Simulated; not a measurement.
# Th2Ga4, r2SCAN: a self-consistent calculation at fixed positions

Program: an electronic-structure code (development build), plane waves with its own PAW datasets. The cell matches entry 1523840 of the Crystallography Open Database, at 0.983 times its volume per atom.

## Input

Lengths are in Å, energies in eV and positions fractional. Keys for the starting density, mixing and convergence are left out.

```yaml
crystal:
  lattice:
    - [0.0, 4.212976, 0.0]
    - [4.212976, 0.0, 0.0]
    - [2.106488, 2.106488, -7.29341]
  atoms:
    - { symbol: Th, position: [0.0, 0.0, 0.0] }
    - { symbol: Th, position: [0.75, 0.25, 0.5] }
    - { symbol: Ga, position: [0.413, 0.413, 0.174] }
    - { symbol: Ga, position: [0.163, 0.663, 0.674] }
    - { symbol: Ga, position: [0.337, 0.837, 0.326] }
    - { symbol: Ga, position: [0.587, 0.587, 0.826] }
kpoints:
  mp_grid: { grid: [5, 5, 3], shift: [0.5, 0.5, 0.0] }
magnetization:
  spin_polarized: false
scf:
  occupations: { method: fermi_dirac }
  lower_state_search: "off"
hamiltonian:
  pseudopotentials: { kind: paw }
  xc: r2scan
basis:
  ecutwfc: 500
```

## Result

- Free energy: -41654.5292 eV per cell, -6942.4215 eV per atom (its zero depends on the PAW datasets)
- Energy extrapolated to zero smearing: -41654.5173 eV per cell
- Valence electrons: 76
- k-points at the start of the run: 24
- Spin: not polarised

Electrons near each atom are the smooth valence density's integral over a sphere (radii in Å: Th 1.40, Ga 1.40). The spheres may overlap, only waves up to 11 Å⁻¹ are summed, and the values aren't ionic charges.

| Atom | Electrons |
|---|---|
| Th 1 | 8.47 |
| Th 2 | 8.47 |
| Ga 3 | 12.46 |
| Ga 4 | 12.46 |
| Ga 5 | 12.46 |
| Ga 6 | 12.46 |

Long-wave Fourier components of the smooth valence density, as its integral over the cell times exp(-iG·r), in electrons:

| h k l | d, Å | Re | Im |
|---|---|---|---|
| 0 1 0 | 4.048 | -11.8 | 11.8 |
| 0 1 1 | 4.048 | -11.8 | -11.8 |
| 1 0 0 | 4.048 | -11.8 | -11.8 |
| 1 0 1 | 4.048 | -11.8 | 11.8 |
| 0 0 2 | 3.647 | -12.8 | 0.00 |
| 0 1 2 | 3.184 | 5.41 | -5.41 |
| 0 1 -1 | 3.184 | 5.41 | 5.41 |
| 1 0 2 | 3.184 | 5.41 | 5.41 |
| 1 0 -1 | 3.184 | 5.41 | -5.41 |
| 1 1 0 | 2.758 | 22.0 | 0.00 |
| 1 1 2 | 2.758 | 22.0 | 0.00 |
| 1 -1 1 | 2.758 | 22.0 | 0.00 |
| 1 -1 -1 | 2.758 | 22.0 | 0.00 |
| 0 1 3 | 2.398 | 16.7 | 16.7 |

This state isn't known to be the ground state.
